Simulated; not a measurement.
# Sb4, a composed functional: a self-consistent calculation at fixed positions

Program: an electronic-structure code (development build), plane waves with its own PAW datasets. The cell is strained, with displaced atoms. It was generated, and needn't be a real material.

## Input

Lengths are in Å, energies in eV and positions fractional. Keys for the starting density, mixing and convergence are left out.

```yaml
crystal:
  lattice:
    - [3.374959, 2.05883, -3.681663]
    - [-1.642856, 2.912575, -0.050079]
    - [1.690068, 0.93253, 3.634627]
  atoms:
    - { symbol: Sb, position: [0.249335, 0.51769, 0.945595] }
    - { symbol: Sb, position: [0.7464, 0.002265, 0.439698] }
    - { symbol: Sb, position: [0.226131, 0.041455, 0.470061] }
    - { symbol: Sb, position: [0.741186, 0.485976, 0.057171] }
kpoints:
  mp_grid: { grid: [4, 5, 5], shift: [0.5, 0.0, 0.5] }
magnetization:
  spin_polarized: false
scf:
  occupations: { method: fermi_dirac }
  lower_state_search: "off"
hamiltonian:
  pseudopotentials: { kind: paw }
  xc: { exchange: { pbe: 0.49, b88: 0.51 }, correlation: lda }
basis:
  ecutwfc: 420
```

## Result

- Free energy: -26198.1071 eV per cell, -6549.5268 eV per atom (its zero depends on the PAW datasets)
- Energy extrapolated to zero smearing: -26198.0864 eV per cell
- Valence electrons: 60
- k-points at the start of the run: 50
- Spin: not polarised

Electrons near each atom are the smooth valence density's integral over a sphere (radii in Å: Sb 1.40). The spheres may overlap, only waves up to 11 Å⁻¹ are summed, and the values aren't ionic charges.

| Atom | Electrons |
|---|---|
| Sb 1 | 13.81 |
| Sb 2 | 14.11 |
| Sb 3 | 13.84 |
| Sb 4 | 14.10 |

Long-wave Fourier components of the smooth valence density, as its integral over the cell times exp(-iG·r), in electrons:

| h k l | d, Å | Re | Im |
|---|---|---|---|
| 1 0 0 | 5.215 | 0.94 | 0.10 |
| 0 0 1 | 3.975 | -0.35 | -6.18 |
| 1 0 -1 | 3.649 | -10.7 | 0.34 |
| 0 1 0 | 3.342 | -0.23 | -2.40 |
| 1 1 0 | 2.855 | 1.16 | 0.09 |
| 1 0 1 | 2.828 | 5.94 | 0.32 |
| 1 -1 0 | 2.774 | 1.81 | 0.64 |
| 2 0 0 | 2.608 | -31.2 | -3.63 |
| 0 1 -1 | 2.569 | -28.3 | 6.40 |
| 0 1 1 | 2.547 | -29.9 | -1.89 |
| 1 1 -1 | 2.503 | 6.41 | 0.35 |
| 2 0 -1 | 2.496 | 0.78 | -2.60 |
| 1 -1 -1 | 2.428 | -0.08 | 0.42 |
| 1 1 1 | 2.171 | -0.93 | 0.39 |

This state isn't known to be the ground state.
